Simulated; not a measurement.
# Eu4Ge4Pt4, PBE: a self-consistent calculation at fixed positions

Program: an electronic-structure code (development build), plane waves with its own PAW datasets. The cell is strained, with displaced atoms. It was generated, and needn't be a real material.

## Input

Lengths are in Å, energies in eV and positions fractional. Keys for the starting density, mixing and convergence are left out.

```yaml
crystal:
  lattice:
    - [6.570225, 0.041676, -0.022523]
    - [0.041676, 6.630244, -0.052272]
    - [-0.022523, -0.052272, 6.600957]
  atoms:
    - { symbol: Eu, position: [0.137308, 0.13063, 0.134074] }
    - { symbol: Eu, position: [0.370924, 0.865582, 0.637775] }
    - { symbol: Eu, position: [0.636383, 0.366573, 0.880475] }
    - { symbol: Eu, position: [0.865014, 0.62778, 0.371077] }
    - { symbol: Ge, position: [0.823659, 0.836928, 0.842611] }
    - { symbol: Ge, position: [0.668148, 0.164306, 0.336084] }
    - { symbol: Ge, position: [0.321792, 0.66881, 0.171215] }
    - { symbol: Ge, position: [0.164763, 0.336532, 0.673795] }
    - { symbol: Pt, position: [0.415842, 0.409669, 0.41821] }
    - { symbol: Pt, position: [0.078977, 0.574023, 0.924444] }
    - { symbol: Pt, position: [0.919286, 0.076232, 0.584352] }
    - { symbol: Pt, position: [0.594419, 0.918753, 0.079835] }
kpoints:
  mp_grid: { grid: [3, 3, 3], shift: [0.5, 0.5, 0.0] }
magnetization:
  spin_polarized: false
scf:
  occupations: { method: fermi_dirac }
  lower_state_search: "off"
hamiltonian:
  pseudopotentials: { kind: paw }
  xc: pbe
basis:
  ecutwfc: 420
```

## Result

- Free energy: -102321.7895 eV per cell, -8526.8158 eV per atom (its zero depends on the PAW datasets)
- Energy extrapolated to zero smearing: -102320.0014 eV per cell
- Valence electrons: 196
- k-points at the start of the run: 14
- Spin: not polarised

Electrons near each atom are the smooth valence density's integral over a sphere (radii in Å: Eu 1.40, Ge 1.40, Pt 1.40). The spheres may overlap, only waves up to 11 Å⁻¹ are summed, and the values aren't ionic charges.

| Atom | Electrons |
|---|---|
| Eu 1 | 14.65 |
| Eu 2 | 14.65 |
| Eu 3 | 14.65 |
| Eu 4 | 14.65 |
| Ge 5 | 13.39 |
| Ge 6 | 13.34 |
| Ge 7 | 13.20 |
| Ge 8 | 13.28 |
| Pt 9 | 17.11 |
| Pt 10 | 17.15 |
| Pt 11 | 17.10 |
| Pt 12 | 17.21 |

Long-wave Fourier components of the smooth valence density, as its integral over the cell times exp(-iG·r), in electrons:

| h k l | d, Å | Re | Im |
|---|---|---|---|
| 0 1 0 | 6.629 | 0.45 | -0.95 |
| 0 0 1 | 6.600 | 2.02 | -0.74 |
| 1 0 0 | 6.570 | 0.90 | 1.41 |
| 0 1 -1 | 4.715 | -0.17 | 18.2 |
| 1 1 0 | 4.696 | -2.44 | 20.9 |
| 1 0 -1 | 4.672 | 1.01 | -17.0 |
| 0 1 1 | 4.641 | -0.62 | 19.5 |
| 1 0 1 | 4.641 | 0.41 | 19.7 |
| 1 -1 0 | 4.637 | -0.32 | 20.4 |
| 1 1 -1 | 3.855 | -17.7 | 4.85 |
| 1 -1 1 | 3.806 | -17.4 | 4.42 |
| 1 1 1 | 3.798 | -13.5 | -3.87 |
| 1 -1 -1 | 3.783 | -12.0 | -2.81 |
| 0 2 0 | 3.315 | 2.02 | 1.99 |

This state isn't known to be the ground state.
